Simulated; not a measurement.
# Pd2Si2La, PBEsol: a self-consistent calculation at fixed positions

Program: an electronic-structure code (development build), plane waves with its own PAW datasets. The cell is a known structure type with other elements put in, at an estimated volume. It was generated, and needn't be a real material.

## Input

Lengths are in Å, energies in eV and positions fractional. Keys for the starting density, mixing and convergence are left out.

```yaml
crystal:
  lattice:
    - [0.0, 4.18111724, 0.0]
    - [4.18111724, 0.0, 0.0]
    - [2.09055862, 2.09055862, -4.95303119]
  atoms:
    - { symbol: Pd, position: [0.75, 0.25, 0.5] }
    - { symbol: Pd, position: [0.25, 0.75, 0.5] }
    - { symbol: Si, position: [0.375, 0.375, 0.25] }
    - { symbol: Si, position: [0.625, 0.625, 0.75] }
    - { symbol: La, position: [0.0, 0.0, 0.0] }
kpoints:
  mp_grid: { grid: [5, 5, 4], shift: [0.5, 0.5, 0.5] }
magnetization:
  spin_polarized: false
scf:
  occupations: { method: methfessel_paxton, width: 0.1837 }
  lower_state_search: "off"
hamiltonian:
  pseudopotentials: { kind: paw }
  xc: pbesol
basis:
  ecutwfc: 420
```

## Result

- Free energy: -21222.4011 eV per cell, -4244.4802 eV per atom (its zero depends on the PAW datasets)
- Energy extrapolated to zero smearing: -21222.3996 eV per cell
- Valence electrons: 55
- k-points at the start of the run: 30
- Spin: not polarised

Electrons near each atom are the smooth valence density's integral over a sphere (radii in Å: Pd 1.40, Si 1.40, La 1.40). The spheres may overlap, only waves up to 11 Å⁻¹ are summed, and the values aren't ionic charges.

| Atom | Electrons |
|---|---|
| Pd 1 | 17.63 |
| Pd 2 | 17.63 |
| Si 3 | 3.71 |
| Si 4 | 3.71 |
| La 5 | 8.27 |

Long-wave Fourier components of the smooth valence density, as its integral over the cell times exp(-iG·r), in electrons:

| h k l | d, Å | Re | Im |
|---|---|---|---|
| 0 0 1 | 4.953 | -23.0 | 0.00 |
| 0 1 0 | 3.852 | 3.10 | 0.00 |
| 0 1 1 | 3.852 | 3.10 | 0.00 |
| 1 0 0 | 3.852 | 3.10 | 0.00 |
| 1 0 1 | 3.852 | 3.10 | 0.00 |
| 1 1 1 | 2.957 | -17.1 | 0.00 |
| 1 -1 0 | 2.957 | -17.1 | 0.00 |
| 0 1 2 | 2.591 | 3.86 | 0.00 |
| 0 1 -1 | 2.591 | 3.87 | 0.00 |
| 1 0 2 | 2.591 | 3.86 | 0.00 |
| 1 0 -1 | 2.591 | 3.87 | 0.00 |
| 1 1 0 | 2.539 | 22.8 | 0.00 |
| 1 1 2 | 2.539 | 22.8 | 0.00 |
| 1 -1 1 | 2.539 | 22.8 | 0.00 |

This state isn't known to be the ground state.
